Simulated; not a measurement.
# N2Ti2I2, a composed functional: a self-consistent calculation at fixed positions

Program: an electronic-structure code (development build), plane waves with its own PAW datasets. The cell is strained, with displaced atoms. It was generated, and needn't be a real material.

## Input

Lengths are in Å, energies in eV and positions fractional. Keys for the starting density, mixing and convergence are left out.

```yaml
crystal:
  lattice:
    - [3.867991, 0.040766, -0.019006]
    - [0.036359, 3.565646, -0.021818]
    - [-0.043187, -0.055585, 9.042666]
  atoms:
    - { symbol: "N", position: [0.999238, 0.962214, 0.966724] }
    - { symbol: "N", position: [0.521097, 0.500148, 0.038886] }
    - { symbol: Ti, position: [0.986218, 0.509378, 0.075387] }
    - { symbol: Ti, position: [0.49534, 0.048177, 0.910913] }
    - { symbol: I, position: [0.961322, 0.994114, 0.30988] }
    - { symbol: I, position: [0.457982, 0.445986, 0.67533] }
kpoints:
  mp_grid: { grid: [5, 5, 2], shift: [0.5, 0.0, 0.5] }
magnetization:
  spin_polarized: false
scf:
  occupations: { method: gaussian, width: 0.027 }
  lower_state_search: "off"
hamiltonian:
  pseudopotentials: { kind: paw }
  xc: { exchange: { rpw86: 0.45, pbe: 0.55 }, correlation: lda }
basis:
  ecutwfc: 420
```

## Result

- Free energy: -21050.6126 eV per cell, -3508.4354 eV per atom (its zero depends on the PAW datasets)
- Energy extrapolated to zero smearing: -21050.6126 eV per cell
- Valence electrons: 68
- k-points at the start of the run: 25
- Spin: not polarised

Electrons near each atom are the smooth valence density's integral over a sphere (radii in Å: N 1.02, Ti 1.40, I 1.40). The spheres may overlap, only waves up to 11 Å⁻¹ are summed, and the values aren't ionic charges.

| Atom | Electrons |
|---|---|
| N 1 | 5.05 |
| N 2 | 5.05 |
| Ti 3 | 11.77 |
| Ti 4 | 11.40 |
| I 5 | 15.21 |
| I 6 | 15.22 |

Long-wave Fourier components of the smooth valence density, as its integral over the cell times exp(-iG·r), in electrons:

| h k l | d, Å | Re | Im |
|---|---|---|---|
| 0 0 1 | 9.042 | 15.7 | 0.02 |
| 0 0 2 | 4.521 | -0.35 | -1.08 |
| 1 0 0 | 3.867 | 0.10 | 0.83 |
| 1 0 -1 | 3.568 | -4.55 | 28.0 |
| 0 1 0 | 3.565 | 0.20 | -4.48 |
| 1 0 1 | 3.543 | 7.16 | -25.3 |
| 0 1 -1 | 3.330 | -5.03 | 11.2 |
| 0 1 1 | 3.303 | 4.86 | -9.53 |
| 0 0 3 | 3.014 | 25.1 | 2.44 |
| 1 0 -2 | 2.953 | 2.62 | -4.63 |
| 1 0 2 | 2.925 | -2.93 | 5.58 |
| 0 1 -2 | 2.816 | -1.82 | -26.6 |
| 0 1 2 | 2.783 | -3.68 | 29.6 |
| 1 1 0 | 2.648 | 9.51 | 9.59 |

This state isn't known to be the ground state.
